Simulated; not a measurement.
# K3Ag2As2, r2SCAN: a self-consistent calculation at fixed positions

Program: an electronic-structure code (development build), plane waves with its own PAW datasets. The cell is a crystal's, with a point defect. It was generated, and needn't be a real material.

## Input

Lengths are in Å, energies in eV and positions fractional. Keys for the starting density, mixing and convergence are left out.

```yaml
crystal:
  lattice:
    - [3.041002, 5.276145, -0.018511]
    - [-3.060202, 5.287231, -0.025118]
    - [-3.045952, 1.736175, 7.237624]
  atoms:
    - { symbol: K, position: [0.52096, 0.983313, 0.508566] }
    - { symbol: Ag, position: [0.49293, 0.456889, 0.016841] }
    - { symbol: Ag, position: [0.507016, 0.046933, 0.019763] }
    - { symbol: K, position: [0.116474, 0.791518, 0.270011] }
    - { symbol: K, position: [0.906796, 0.114865, 0.757011] }
    - { symbol: As, position: [0.747898, 0.550031, 0.245482] }
    - { symbol: As, position: [0.286246, 0.550508, 0.724004] }
kpoints:
  mp_grid: { grid: [4, 4, 3], shift: [0.0, 0.5, 0.0] }
magnetization:
  spin_polarized: false
scf:
  occupations: { method: fermi_dirac }
  lower_state_search: "off"
hamiltonian:
  pseudopotentials: { kind: paw }
  xc: r2scan
basis:
  ecutwfc: 500
```

## Result

- Free energy: -29565.7678 eV per cell, -4223.6811 eV per atom (its zero depends on the PAW datasets)
- Energy extrapolated to zero smearing: -29565.6992 eV per cell
- Valence electrons: 95
- k-points at the start of the run: 24
- Spin: not polarised

Electrons near each atom are the smooth valence density's integral over a sphere (radii in Å: K 1.40, Ag 1.40, As 1.40). The spheres may overlap, only waves up to 11 Å⁻¹ are summed, and the values aren't ionic charges.

| Atom | Electrons |
|---|---|
| K 1 | 7.80 |
| Ag 2 | 18.19 |
| Ag 3 | 18.19 |
| K 4 | 7.84 |
| K 5 | 7.85 |
| As 6 | 13.94 |
| As 7 | 14.06 |

Long-wave Fourier components of the smooth valence density, as its integral over the cell times exp(-iG·r), in electrons:

| h k l | d, Å | Re | Im |
|---|---|---|---|
| 0 0 1 | 7.248 | 24.6 | -3.74 |
| 1 1 0 | 5.142 | 8.84 | 12.3 |
| 0 1 1 | 5.134 | 4.85 | -7.69 |
| 1 0 0 | 5.124 | -31.6 | 0.42 |
| 0 1 0 | 4.769 | -10.9 | 1.80 |
| 1 0 -1 | 4.750 | -41.5 | 0.96 |
| 1 1 1 | 4.735 | -11.9 | 18.7 |
| 1 1 -1 | 3.804 | 20.3 | -3.44 |
| 1 0 1 | 3.781 | -7.46 | 3.21 |
| 0 1 2 | 3.780 | 19.5 | -12.1 |
| 0 0 2 | 3.624 | -0.05 | -9.44 |
| 0 1 -1 | 3.370 | -12.2 | -12.3 |
| 1 0 -2 | 3.359 | -35.9 | -8.57 |
| 1 1 2 | 3.344 | -13.5 | 9.05 |

This state isn't known to be the ground state.
